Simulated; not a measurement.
# I4B2, HSE06: a self-consistent calculation at fixed positions

Program: an electronic-structure code (development build), plane waves with its own PAW datasets. The cell is a known structure type with other elements put in, at an estimated volume. It was generated, and needn't be a real material.

## Input

Lengths are in Å, energies in eV and positions fractional. Keys for the starting density, mixing and convergence are left out.

```yaml
crystal:
  lattice:
    - [0.0, 0.0, 5.977601]
    - [5.967696, 0.0, 0.0]
    - [2.983848, 5.604186, -2.9888]
  atoms:
    - { symbol: I, position: [0.11811, 0.1032, 0.23622] }
    - { symbol: I, position: [0.88189, 0.8968, 0.76378] }
    - { symbol: I, position: [0.38189, 0.33942, 0.76378] }
    - { symbol: I, position: [0.61811, 0.66058, 0.23622] }
    - { symbol: B, position: [0.25, 0.0, 0.0] }
    - { symbol: B, position: [0.75, 0.0, 0.0] }
kpoints:
  mp_grid: { grid: [2, 2, 2], shift: [0, 0, 0] }
magnetization:
  spin_polarized: false
scf:
  occupations: { method: fermi_dirac, width: 0.0426 }
hamiltonian:
  pseudopotentials: { kind: paw }
  xc: hse06
basis:
  ecutwfc: 420
```

## Result

The hybrid ran on the mesh above. Its free energy and density were then corrected to a 4×4×3 mesh, by adding the change that a PBE run showed between the two meshes.

- Free energy: -30378.2567 eV per cell, -5063.0428 eV per atom (its zero depends on the PAW datasets)
- Valence electrons: 74
- k-points at the start of the run: 5
- Spin: not polarised

Electrons near each atom are the smooth valence density's integral over a sphere (radii in Å: I 1.40, B 1.15). The spheres may overlap, only waves up to 11 Å⁻¹ are summed, and the values aren't ionic charges.

| Atom | Electrons |
|---|---|
| I 1 | 15.08 |
| I 2 | 15.08 |
| I 3 | 15.08 |
| I 4 | 15.08 |
| B 5 | 2.44 |
| B 6 | 2.44 |

Long-wave Fourier components of the smooth valence density, as its integral over the cell times exp(-iG·r), in electrons:

| h k l | d, Å | Re | Im |
|---|---|---|---|
| 0 0 1 | 5.604 | 9.57 | 0.00 |
| 0 1 0 | 5.268 | 11.8 | 0.00 |
| 0 1 1 | 5.268 | 11.8 | 0.00 |
| 1 1 1 | 3.373 | -43.4 | 0.00 |
| 1 -1 0 | 3.373 | 43.4 | 0.00 |
| 1 -1 -2 | 3.373 | -43.4 | 0.00 |
| 1 1 -1 | 3.373 | 43.4 | 0.00 |
| 0 1 2 | 3.167 | -2.09 | 0.00 |
| 0 1 -1 | 3.167 | -2.09 | 0.00 |
| 2 0 -1 | 2.989 | 37.7 | 0.00 |
| 0 2 1 | 2.984 | -35.0 | 0.00 |
| 0 0 2 | 2.802 | -35.0 | 0.00 |
| 2 0 0 | 2.637 | 1.19 | 0.00 |
| 2 0 -2 | 2.637 | 1.18 | 0.00 |

This state isn't known to be the ground state.
